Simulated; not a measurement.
# In, PBE: a self-consistent calculation at fixed positions

Program: an electronic-structure code (development build), plane waves with its own PAW datasets. The system is an isolated atom, molecule or cluster in a periodic box.

## Input

Lengths are in Å, energies in eV and positions fractional. Keys for the starting density, mixing and convergence are left out.

```yaml
crystal:
  lattice:
    - [5.304207, 0.0, 0.0]
    - [0.0, 7.036684, 0.0]
    - [0.0, 0.0, 8.921789]
  atoms:
    - { symbol: In, position: [0.173925, 0.985824, 0.385267] }
kpoints:
  mp_grid: { grid: [1, 1, 1], shift: [0.0, 0.0, 0.0] }
magnetization:
  spin_polarized: false
scf:
  occupations: { method: fermi_dirac }
  lower_state_search: "off"
hamiltonian:
  pseudopotentials: { kind: paw }
  xc: pbe
basis:
  ecutwfc: 420
```

## Result

- Free energy: -5595.7758 eV per cell, -5595.7758 eV per atom (its zero depends on the PAW datasets)
- Energy extrapolated to zero smearing: -5595.6707 eV per cell
- Valence electrons: 13
- k-points at the start of the run: 1
- Spin: not polarised

Electrons near each atom are the smooth valence density's integral over a sphere (radii in Å: In 1.40). The spheres may overlap, only waves up to 11 Å⁻¹ are summed, and the values aren't ionic charges.

| Atom | Electrons |
|---|---|
| In 1 | 11.21 |

Long-wave Fourier components of the smooth valence density, as its integral over the cell times exp(-iG·r), in electrons:

| h k l | d, Å | Re | Im |
|---|---|---|---|
| 0 0 1 | 8.922 | -8.91 | -7.83 |
| 0 1 0 | 7.037 | 11.4 | 1.02 |
| 0 1 1 | 5.525 | -7.33 | -7.70 |
| 0 1 -1 | 5.525 | -8.58 | 6.28 |
| 1 0 0 | 5.304 | 4.88 | -9.41 |
| 1 0 1 | 4.559 | -9.23 | 3.60 |
| 1 0 -1 | 4.559 | 2.38 | 9.61 |
| 0 0 2 | 4.461 | 1.23 | 9.44 |
| 1 1 0 | 4.236 | 5.16 | -8.10 |
| 1 -1 0 | 4.236 | 3.64 | -8.89 |
| 1 1 1 | 3.826 | -8.68 | 2.52 |
| 1 1 -1 | 3.826 | 1.38 | 8.93 |
| 1 -1 1 | 3.826 | -8.09 | 4.02 |
| 1 -1 -1 | 3.826 | 2.94 | 8.54 |

This state isn't known to be the ground state.
